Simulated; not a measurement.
# As2Cu2Na2, PBE: a self-consistent calculation at fixed positions

Program: an electronic-structure code (development build), plane waves with its own PAW datasets. The cell is a known structure type with other elements put in, then strained and with its atoms displaced. It was generated, and needn't be a real material.

## Input

Lengths are in Å, energies in eV and positions fractional. Keys for the starting density, mixing and convergence are left out.

```yaml
crystal:
  lattice:
    - [4.223985, -0.031677, 0.01604]
    - [-0.031677, 4.402845, -0.000488]
    - [0.025893, -0.000788, 6.700957]
  atoms:
    - { symbol: As, position: [0.275065, 0.216365, 0.187263] }
    - { symbol: As, position: [0.750907, 0.736284, 0.77291] }
    - { symbol: Cu, position: [0.734418, 0.268009, 0.993897] }
    - { symbol: Cu, position: [0.249867, 0.807989, 0.028505] }
    - { symbol: Na, position: [0.23846, 0.229625, 0.628928] }
    - { symbol: Na, position: [0.74095, 0.730522, 0.383105] }
kpoints:
  mp_grid: { grid: [4, 4, 3], shift: [0.0, 0.5, 0.0] }
magnetization:
  spin_polarized: false
scf:
  occupations: { method: fermi_dirac }
  lower_state_search: "off"
hamiltonian:
  pseudopotentials: { kind: paw }
  xc: pbe
basis:
  ecutwfc: 420
```

## Result

- Free energy: -25935.9077 eV per cell, -4322.6513 eV per atom (its zero depends on the PAW datasets)
- Energy extrapolated to zero smearing: -25935.8509 eV per cell
- Valence electrons: 86
- k-points at the start of the run: 24
- Spin: not polarised

Electrons near each atom are the smooth valence density's integral over a sphere (radii in Å: As 1.40, Cu 1.40, Na 1.40). The spheres may overlap, only waves up to 11 Å⁻¹ are summed, and the values aren't ionic charges.

| Atom | Electrons |
|---|---|
| As 1 | 14.31 |
| As 2 | 13.97 |
| Cu 3 | 18.46 |
| Cu 4 | 18.63 |
| Na 5 | 8.27 |
| Na 6 | 8.32 |

Long-wave Fourier components of the smooth valence density, as its integral over the cell times exp(-iG·r), in electrons:

| h k l | d, Å | Re | Im |
|---|---|---|---|
| 0 0 1 | 6.701 | 30.9 | -1.13 |
| 0 1 0 | 4.402 | 5.61 | -0.74 |
| 1 0 0 | 4.224 | -3.31 | 0.08 |
| 0 1 -1 | 3.680 | 12.8 | -1.21 |
| 0 1 1 | 3.679 | -3.73 | -7.17 |
| 1 0 1 | 3.585 | -17.0 | -0.57 |
| 1 0 -1 | 3.561 | 12.5 | -5.09 |
| 0 0 2 | 3.350 | 11.8 | -8.84 |
| 1 -1 0 | 3.070 | 5.02 | -13.8 |
| 1 1 0 | 3.026 | -5.05 | -9.32 |
| 1 -1 1 | 2.797 | -34.2 | -5.49 |
| 1 -1 -1 | 2.785 | -27.9 | -12.2 |
| 1 1 1 | 2.763 | 30.4 | -6.44 |
| 1 1 -1 | 2.752 | 31.3 | -0.98 |

This state isn't known to be the ground state.
